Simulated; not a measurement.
# Ge2BaAl2, a composed functional: a self-consistent calculation at fixed positions

Program: an electronic-structure code (development build), plane waves with its own PAW datasets. The cell is strained, with displaced atoms. It was generated, and needn't be a real material.

## Input

Lengths are in Å, energies in eV and positions fractional. Keys for the starting density, mixing and convergence are left out.

```yaml
crystal:
  lattice:
    - [0.013235, 4.072242, 0.034578]
    - [4.067075, 0.013235, -0.004948]
    - [2.048107, 1.987162, -6.55676]
  atoms:
    - { symbol: Ge, position: [0.384428, 0.371428, 0.26667] }
    - { symbol: Ge, position: [0.653926, 0.668027, 0.696782] }
    - { symbol: Ba, position: [0.051183, 0.975989, 0.964784] }
    - { symbol: Al, position: [0.811743, 0.28768, 0.497164] }
    - { symbol: Al, position: [0.207549, 0.675625, 0.481973] }
kpoints:
  mp_grid: { grid: [3, 3, 2], shift: [0, 0, 0] }
magnetization:
  spin_polarized: false
scf:
  occupations: { method: fermi_dirac }
hamiltonian:
  pseudopotentials: { kind: paw }
  xc: { preset: r2scan0, exx: 0.32 }
basis:
  ecutwfc: 500
```

## Result

The hybrid ran on the mesh above. Its free energy and density were then corrected to a 5×5×3 mesh, by adding the change that an r2SCAN run showed between the two meshes.

- Free energy: -15649.0169 eV per cell, -3129.8034 eV per atom (its zero depends on the PAW datasets)
- Valence electrons: 44
- k-points at the start of the run: 10
- Spin: not polarised

Electrons near each atom are the smooth valence density's integral over a sphere (radii in Å: Ge 1.40, Ba 1.40, Al 1.40). The spheres may overlap, only waves up to 11 Å⁻¹ are summed, and the values aren't ionic charges.

| Atom | Electrons |
|---|---|
| Ge 1 | 13.28 |
| Ge 2 | 13.36 |
| Ba 3 | 7.37 |
| Al 4 | 2.49 |
| Al 5 | 2.55 |

Long-wave Fourier components of the smooth valence density, as its integral over the cell times exp(-iG·r), in electrons:

| h k l | d, Å | Re | Im |
|---|---|---|---|
| 0 0 1 | 6.571 | -2.37 | 0.75 |
| 1 0 0 | 3.908 | -9.19 | 0.13 |
| 0 1 1 | 3.888 | -9.04 | 2.12 |
| 0 1 0 | 3.882 | -9.09 | 2.33 |
| 1 0 1 | 3.871 | -9.00 | -0.43 |
| 0 0 2 | 3.285 | -13.2 | -2.32 |
| 1 0 -1 | 3.008 | 19.3 | -5.72 |
| 0 1 2 | 2.984 | 19.4 | 3.50 |
| 0 1 -1 | 2.977 | 20.9 | -4.39 |
| 1 0 2 | 2.958 | 21.3 | 2.35 |
| 1 1 1 | 2.887 | 21.6 | -2.40 |
| 1 -1 0 | 2.868 | 20.9 | -1.17 |
| 1 1 0 | 2.653 | -0.77 | 0.48 |
| 1 -1 -1 | 2.642 | 0.03 | -1.53 |

This state isn't known to be the ground state.
